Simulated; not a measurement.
# Rh4Ti4As4, r2SCAN: a self-consistent calculation at fixed positions

Program: an electronic-structure code (development build), plane waves with its own PAW datasets. The cell is strained, with displaced atoms. It was generated, and needn't be a real material.

## Input

Lengths are in Å, energies in eV and positions fractional. Keys for the starting density, mixing and convergence are left out.

```yaml
crystal:
  lattice:
    - [6.194182, -0.019322, -0.07886]
    - [-0.011641, 3.800877, -0.046396]
    - [-0.091983, -0.089826, 7.280044]
  atoms:
    - { symbol: Rh, position: [0.852651, 0.239418, 0.066908] }
    - { symbol: Rh, position: [0.634171, 0.721283, 0.569355] }
    - { symbol: Rh, position: [0.355009, 0.263357, 0.453023] }
    - { symbol: Rh, position: [0.130864, 0.730666, 0.939033] }
    - { symbol: Ti, position: [0.978243, 0.246402, 0.692403] }
    - { symbol: Ti, position: [0.540083, 0.740032, 0.187705] }
    - { symbol: Ti, position: [0.471585, 0.206646, 0.811868] }
    - { symbol: Ti, position: [0.036664, 0.73963, 0.293594] }
    - { symbol: As, position: [0.255297, 0.266646, 0.134425] }
    - { symbol: As, position: [0.271464, 0.767281, 0.62642] }
    - { symbol: As, position: [0.764448, 0.214904, 0.392935] }
    - { symbol: As, position: [0.764289, 0.750871, 0.883954] }
kpoints:
  mp_grid: { grid: [3, 5, 3], shift: [0.5, 0.0, 0.0] }
magnetization:
  spin_polarized: false
scf:
  occupations: { method: fermi_dirac }
  lower_state_search: "off"
hamiltonian:
  pseudopotentials: { kind: paw }
  xc: r2scan
basis:
  ecutwfc: 500
```

## Result

- Free energy: -55146.9445 eV per cell, -4595.5787 eV per atom (its zero depends on the PAW datasets)
- Energy extrapolated to zero smearing: -55146.8792 eV per cell
- Valence electrons: 176
- k-points at the start of the run: 23
- Spin: not polarised

Electrons near each atom are the smooth valence density's integral over a sphere (radii in Å: Rh 1.40, Ti 1.40, As 1.40). The spheres may overlap, only waves up to 11 Å⁻¹ are summed, and the values aren't ionic charges.

| Atom | Electrons |
|---|---|
| Rh 1 | 16.82 |
| Rh 2 | 16.86 |
| Rh 3 | 16.84 |
| Rh 4 | 16.82 |
| Ti 5 | 11.00 |
| Ti 6 | 10.95 |
| Ti 7 | 11.05 |
| Ti 8 | 11.03 |
| As 9 | 14.76 |
| As 10 | 14.99 |
| As 11 | 14.70 |
| As 12 | 14.97 |

Long-wave Fourier components of the smooth valence density, as the integral over the cell of the density times exp(-iG·r), in electrons:

| h k l | d, Å | Re | Im |
|---|---|---|---|
| 0 0 1 | 7.277 | 0.11 | 1.35 |
| 1 0 0 | 6.193 | 0.34 | 0.15 |
| 1 0 -1 | 4.776 | 20.9 | 4.58 |
| 1 0 1 | 4.658 | 21.1 | -0.26 |
| 0 1 0 | 3.800 | 0.02 | 0.30 |
| 0 0 2 | 3.638 | 12.3 | -4.75 |
| 0 1 -1 | 3.403 | 17.1 | 1.38 |
| 0 1 1 | 3.335 | -17.8 | 5.19 |
| 1 -1 0 | 3.248 | 0.42 | 3.83 |
| 1 1 0 | 3.229 | -1.09 | 1.86 |
| 1 0 -2 | 3.172 | 11.9 | -1.27 |
| 1 0 2 | 3.103 | -14.9 | 7.80 |
| 2 0 0 | 3.096 | -20.8 | 4.10 |
| 1 1 -1 | 2.990 | -7.14 | 7.51 |

This state isn't known to be the ground state.
